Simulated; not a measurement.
# S4C4Pb2N4, r2SCAN: a self-consistent calculation at fixed positions

Program: an electronic-structure code (development build), plane waves with its own PAW datasets. The cell is disordered. It was generated, and needn't be a real material.

## Input

Lengths are in Å, energies in eV and positions fractional. Keys for the starting density, mixing and convergence are left out.

```yaml
crystal:
  lattice:
    - [6.407253, -0.041111, -0.628124]
    - [-1.944992, 6.627677, -1.258087]
    - [0.357045, 0.164823, 6.963304]
  atoms:
    - { symbol: S, position: [0.85411, 0.226508, 0.651561] }
    - { symbol: S, position: [0.016136, 0.862677, 0.598973] }
    - { symbol: S, position: [0.317678, 0.225509, 0.511205] }
    - { symbol: S, position: [0.245381, 0.502293, 0.259794] }
    - { symbol: C, position: [0.217801, 0.846141, 0.943157] }
    - { symbol: C, position: [0.240421, 0.396408, 0.86857] }
    - { symbol: C, position: [0.026699, 0.115303, 0.017475] }
    - { symbol: C, position: [0.392983, 0.904828, 0.27983] }
    - { symbol: Pb, position: [0.637313, 0.267964, 0.119461] }
    - { symbol: Pb, position: [0.680138, 0.714181, 0.917451] }
    - { symbol: "N", position: [0.594379, 0.749931, 0.48147] }
    - { symbol: "N", position: [0.478823, 0.991549, 0.727882] }
    - { symbol: "N", position: [0.278727, 0.633063, 0.645455] }
    - { symbol: "N", position: [0.841794, 0.995192, 0.301855] }
kpoints:
  mp_grid: { grid: [3, 3, 3], shift: [0.0, 0.0, 0.0] }
magnetization:
  spin_polarized: false
scf:
  occupations: { method: fermi_dirac, width: 0.0216 }
  lower_state_search: "off"
hamiltonian:
  pseudopotentials: { kind: paw }
  xc: r2scan
basis:
  ecutwfc: 500
```

## Result

- Free energy: -29963.3610 eV per cell, -2140.2401 eV per atom (its zero depends on the PAW datasets)
- Energy extrapolated to zero smearing: -29963.3530 eV per cell
- Valence electrons: 88
- k-points at the start of the run: 14
- Spin: not polarised

Electrons near each atom are the smooth valence density's integral over a sphere (radii in Å: S 1.32, C 1.06, Pb 1.40, N 1.02). The spheres may overlap, only waves up to 11 Å⁻¹ are summed, and the values aren't ionic charges.

| Atom | Electrons |
|---|---|
| S 1 | 4.76 |
| S 2 | 4.73 |
| S 3 | 4.77 |
| S 4 | 4.81 |
| C 5 | 2.90 |
| C 6 | 2.90 |
| C 7 | 2.92 |
| C 8 | 2.87 |
| Pb 9 | 11.68 |
| Pb 10 | 11.68 |
| N 11 | 4.09 |
| N 12 | 4.13 |
| N 13 | 4.12 |
| N 14 | 4.15 |

Long-wave Fourier components of the smooth valence density, as the integral over the cell of the density times exp(-iG·r), in electrons:

| h k l | d, Å | Re | Im |
|---|---|---|---|
| 0 0 1 | 6.840 | 5.65 | 3.42 |
| 0 1 0 | 6.648 | 6.65 | 2.47 |
| 1 0 0 | 6.180 | -11.4 | 5.07 |
| 1 -1 0 | 5.319 | 3.28 | 8.14 |
| 0 1 -1 | 5.297 | 6.21 | -2.25 |
| 1 0 -1 | 4.823 | -7.07 | 7.87 |
| 1 0 1 | 4.380 | -0.54 | 12.2 |
| 0 1 1 | 4.370 | -13.7 | -2.34 |
| 1 -1 1 | 4.347 | -0.71 | -2.13 |
| 1 -1 -1 | 4.065 | 3.24 | -8.64 |
| 1 1 0 | 4.007 | 3.68 | 2.66 |
| 1 1 -1 | 3.760 | -5.75 | 4.10 |
| 0 0 2 | 3.420 | 2.76 | -3.97 |
| 1 -2 0 | 3.338 | 4.46 | -14.7 |

This state isn't known to be the ground state.
